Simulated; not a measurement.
# Sr2Ti2O6, PBE: a self-consistent calculation at fixed positions

Program: an electronic-structure code (development build), plane waves with its own PAW datasets. The cell matches entry 1512124 of the Crystallography Open Database, at 1.018 times its volume per atom.

## Input

Lengths are in Å, energies in eV and positions fractional. Keys for the starting density, mixing and convergence are left out.

```yaml
crystal:
  lattice:
    - [3.92156329, 0.0, 0.0]
    - [0.0, 3.92156329, 0.0]
    - [0.0, 0.0, 7.84312659]
  atoms:
    - { symbol: Sr, position: [0.5, 0.5, 0.25] }
    - { symbol: Sr, position: [0.5, 0.5, 0.75] }
    - { symbol: Ti, position: [0.0, 0.0, 0.0] }
    - { symbol: Ti, position: [0.0, 0.0, 0.5] }
    - { symbol: O, position: [0.5, 0.0, 0.0] }
    - { symbol: O, position: [0.5, 0.0, 0.5] }
    - { symbol: O, position: [0.0, 0.5, 0.0] }
    - { symbol: O, position: [0.0, 0.5, 0.5] }
    - { symbol: O, position: [0.0, 0.0, 0.25] }
    - { symbol: O, position: [0.0, 0.0, 0.75] }
kpoints:
  mp_grid: { grid: [5, 5, 3], shift: [0.5, 0.5, 0.0] }
magnetization:
  spin_polarized: false
scf:
  occupations: { method: fermi_dirac }
hamiltonian:
  pseudopotentials: { kind: paw }
  xc: pbe
basis:
  ecutwfc: 420
```

## Result

- Free energy: -15508.9693 eV per cell, -1550.8969 eV per atom (its zero depends on the PAW datasets)
- Energy extrapolated to zero smearing: -15508.9693 eV per cell
- Valence electrons: 80
- k-points at the start of the run: 12
- Spin: not polarised

Electrons near each atom are the smooth valence density's integral over a sphere (radii in Å: Sr 1.40, Ti 1.40, O 0.95). The spheres may overlap, only waves up to 11 Å⁻¹ are summed, and the values aren't ionic charges.

| Atom | Electrons |
|---|---|
| Sr 1 | 8.05 |
| Sr 2 | 8.05 |
| Ti 3 | 12.00 |
| Ti 4 | 12.00 |
| O 5 | 5.73 |
| O 6 | 5.73 |
| O 7 | 5.73 |
| O 8 | 5.73 |
| O 9 | 5.73 |
| O 10 | 5.73 |

Long-wave Fourier components of the smooth valence density, as its integral over the cell times exp(-iG·r), in electrons:

| h k l | d, Å | Re | Im |
|---|---|---|---|
| 0 0 2 | 3.922 | 15.3 | 0.00 |
| 0 1 0 | 3.922 | 15.3 | 0.00 |
| 1 0 0 | 3.922 | 15.3 | 0.00 |
| 0 1 2 | 2.773 | 13.2 | 0.00 |
| 0 1 -2 | 2.773 | 13.2 | 0.00 |
| 1 0 2 | 2.773 | 13.2 | 0.00 |
| 1 0 -2 | 2.773 | 13.2 | 0.00 |
| 1 1 0 | 2.773 | 13.2 | 0.00 |
| 1 -1 0 | 2.773 | 13.2 | 0.00 |
| 1 1 2 | 2.264 | -16.3 | 0.00 |
| 1 1 -2 | 2.264 | -16.3 | 0.00 |
| 1 -1 2 | 2.264 | -16.3 | 0.00 |
| 1 -1 -2 | 2.264 | -16.3 | 0.00 |
| 0 0 4 | 1.961 | 31.4 | 0.00 |

This state isn't known to be the ground state.
